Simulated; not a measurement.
# Li2S4Cr2, r2SCAN: a self-consistent calculation at fixed positions

Program: an electronic-structure code (development build), plane waves with its own PAW datasets. The cell is a known structure type with other elements put in, at an estimated volume. It was generated, and needn't be a real material.

## Input

Lengths are in Å, energies in eV and positions fractional. Keys for the starting density, mixing and convergence are left out.

```yaml
crystal:
  lattice:
    - [3.40633573, 0.0, 0.0]
    - [-1.70316786, 2.94997962, 0.0]
    - [-3.40633573, 1.96665376, 12.52396276]
  atoms:
    - { symbol: Li, position: [0.5, 0.5, 0.25], spin: 0.0 }
    - { symbol: Li, position: [0.5, 0.5, 0.75], spin: 0.0 }
    - { symbol: S, position: [0.263, 0.737, 0.3945], spin: 0.0 }
    - { symbol: S, position: [0.263, 0.737, 0.8945], spin: 0.0 }
    - { symbol: S, position: [0.737, 0.263, 0.1055], spin: 0.0 }
    - { symbol: S, position: [0.737, 0.263, 0.6055], spin: 0.0 }
    - { symbol: Cr, position: [0.0, 0.0, 0.0], spin: 3.0 }
    - { symbol: Cr, position: [0.0, 0.0, 0.5], spin: -3.0 }
kpoints:
  mp_grid: { grid: [6, 6, 2], shift: [0.5, 0.5, 0.0] }
magnetization:
  spin_polarized: true
scf:
  occupations: { method: fermi_dirac, width: 0.0162 }
hamiltonian:
  pseudopotentials: { kind: paw }
  xc: r2scan
basis:
  ecutwfc: 500
```

## Result

- Free energy: -10808.9894 eV per cell, -1351.1237 eV per atom (its zero depends on the PAW datasets)
- Energy extrapolated to zero smearing: -10808.9894 eV per cell
- Valence electrons: 58
- k-points at the start of the run: 24
- Spin: collinear
- Total spin moment of the cell: about 0.0 μB

Electrons near each atom are the smooth valence density's integral over a sphere (radii in Å: Li 1.40, S 1.32, Cr 1.40). The spheres may overlap, only waves up to 11 Å⁻¹ are summed, and the values aren't ionic charges. The spin moments are the program's own, from other spheres that don't overlap.

| Atom | Electrons | Spin moment, μB |
|---|---|---|
| Li 1 | 2.57 | 0.00 |
| Li 2 | 2.57 | 0.00 |
| S 3 | 5.54 | 0.03 |
| S 4 | 5.54 | -0.03 |
| S 5 | 5.54 | -0.03 |
| S 6 | 5.54 | 0.03 |
| Cr 7 | 13.55 | 2.70 |
| Cr 8 | 13.55 | -2.70 |

Long-wave Fourier components of the smooth valence density, as the integral over the cell of the density times exp(-iG·r), in electrons:

| h k l | d, Å | Re | Im |
|---|---|---|---|
| 0 0 2 | 6.262 | 24.9 | 0.00 |
| 0 0 4 | 3.131 | 12.8 | 0.00 |
| 0 1 0 | 2.914 | 14.0 | 0.00 |
| 1 -1 -2 | 2.914 | 14.0 | 0.00 |
| 1 0 0 | 2.914 | 14.0 | 0.00 |
| 0 1 2 | 2.814 | 12.0 | 0.00 |
| 1 0 -2 | 2.814 | 12.0 | 0.00 |
| 1 -1 0 | 2.814 | 12.0 | 0.00 |
| 1 -1 -4 | 2.498 | 26.4 | 0.00 |
| 1 0 2 | 2.498 | 26.5 | 0.00 |
| 0 1 -2 | 2.498 | 26.5 | 0.00 |
| 0 1 4 | 2.320 | 9.80 | 0.00 |
| 1 0 -4 | 2.320 | 9.80 | 0.00 |
| 1 -1 2 | 2.320 | 9.81 | 0.00 |

This state isn't known to be the ground state.
